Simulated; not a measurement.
# Sb4As2S4, r2SCAN: a self-consistent calculation at fixed positions

Program: an electronic-structure code (development build), plane waves with its own PAW datasets. The cell is a known structure type with other elements put in, at an estimated volume, with no exact symmetry. It was generated, and needn't be a real material.

## Input

Lengths are in Å, energies in eV and positions fractional. Keys for the starting density, mixing and convergence are left out.

```yaml
crystal:
  lattice:
    - [0.04067046, 3.96285588, -0.01259047]
    - [5.57255656, -1.92621076, 0.08197887]
    - [-0.1878002, 2.01687062, -11.39588384]
  atoms:
    - { symbol: Sb, position: [0.028231, 0.717195, 0.819368] }
    - { symbol: Sb, position: [0.120359, 0.305247, 0.173343] }
    - { symbol: Sb, position: [0.863299, 0.216982, 0.585067] }
    - { symbol: Sb, position: [0.097612, 0.773317, 0.430617] }
    - { symbol: As, position: [0.436499, 0.795816, 0.987274] }
    - { symbol: As, position: [0.605488, 0.241222, 0.0462] }
    - { symbol: S, position: [0.230262, 0.196017, 0.775549] }
    - { symbol: S, position: [0.623381, 0.771003, 0.222381] }
    - { symbol: S, position: [0.677716, 0.795246, 0.560902] }
    - { symbol: S, position: [0.414898, 0.23589, 0.420354] }
kpoints:
  mp_grid: { grid: [5, 3, 2], shift: [0.0, 0.0, 0.0] }
magnetization:
  spin_polarized: false
scf:
  occupations: { method: fermi_dirac }
  lower_state_search: "off"
hamiltonian:
  pseudopotentials: { kind: paw }
  xc: r2scan
basis:
  ecutwfc: 500
```

## Result

- Free energy: -39346.0916 eV per cell, -3934.6092 eV per atom (its zero depends on the PAW datasets)
- Energy extrapolated to zero smearing: -39346.0645 eV per cell
- Valence electrons: 114
- k-points at the start of the run: 16
- Spin: not polarised

Electrons near each atom are the smooth valence density's integral over a sphere (radii in Å: Sb 1.40, As 1.40, S 1.32). The spheres may overlap, only waves up to 11 Å⁻¹ are summed, and the values aren't ionic charges.

| Atom | Electrons |
|---|---|
| Sb 1 | 12.90 |
| Sb 2 | 13.09 |
| Sb 3 | 12.97 |
| Sb 4 | 13.28 |
| As 5 | 13.86 |
| As 6 | 14.22 |
| S 7 | 5.12 |
| S 8 | 5.09 |
| S 9 | 5.77 |
| S 10 | 5.26 |

Long-wave Fourier components of the smooth valence density, as its integral over the cell times exp(-iG·r), in electrons:

| h k l | d, Å | Re | Im |
|---|---|---|---|
| 0 0 1 | 11.386 | 7.47 | -2.09 |
| 0 0 2 | 5.693 | 19.6 | -6.51 |
| 0 1 0 | 5.590 | 5.94 | 0.14 |
| 0 1 -1 | 5.082 | 5.83 | -4.07 |
| 0 1 1 | 4.955 | -12.7 | 2.25 |
| 0 1 -2 | 4.054 | 42.5 | 1.97 |
| 0 1 2 | 3.926 | -24.9 | 3.00 |
| 0 0 3 | 3.795 | -9.40 | -7.41 |
| 1 0 0 | 3.711 | 6.68 | -4.02 |
| 1 0 1 | 3.706 | -25.8 | 3.45 |
| 1 -1 1 | 3.672 | -0.33 | -2.08 |
| 1 -1 0 | 3.653 | -15.6 | 0.26 |
| 1 0 -1 | 3.374 | -15.2 | -11.3 |
| 1 0 2 | 3.362 | -3.83 | 12.8 |

This state isn't known to be the ground state.
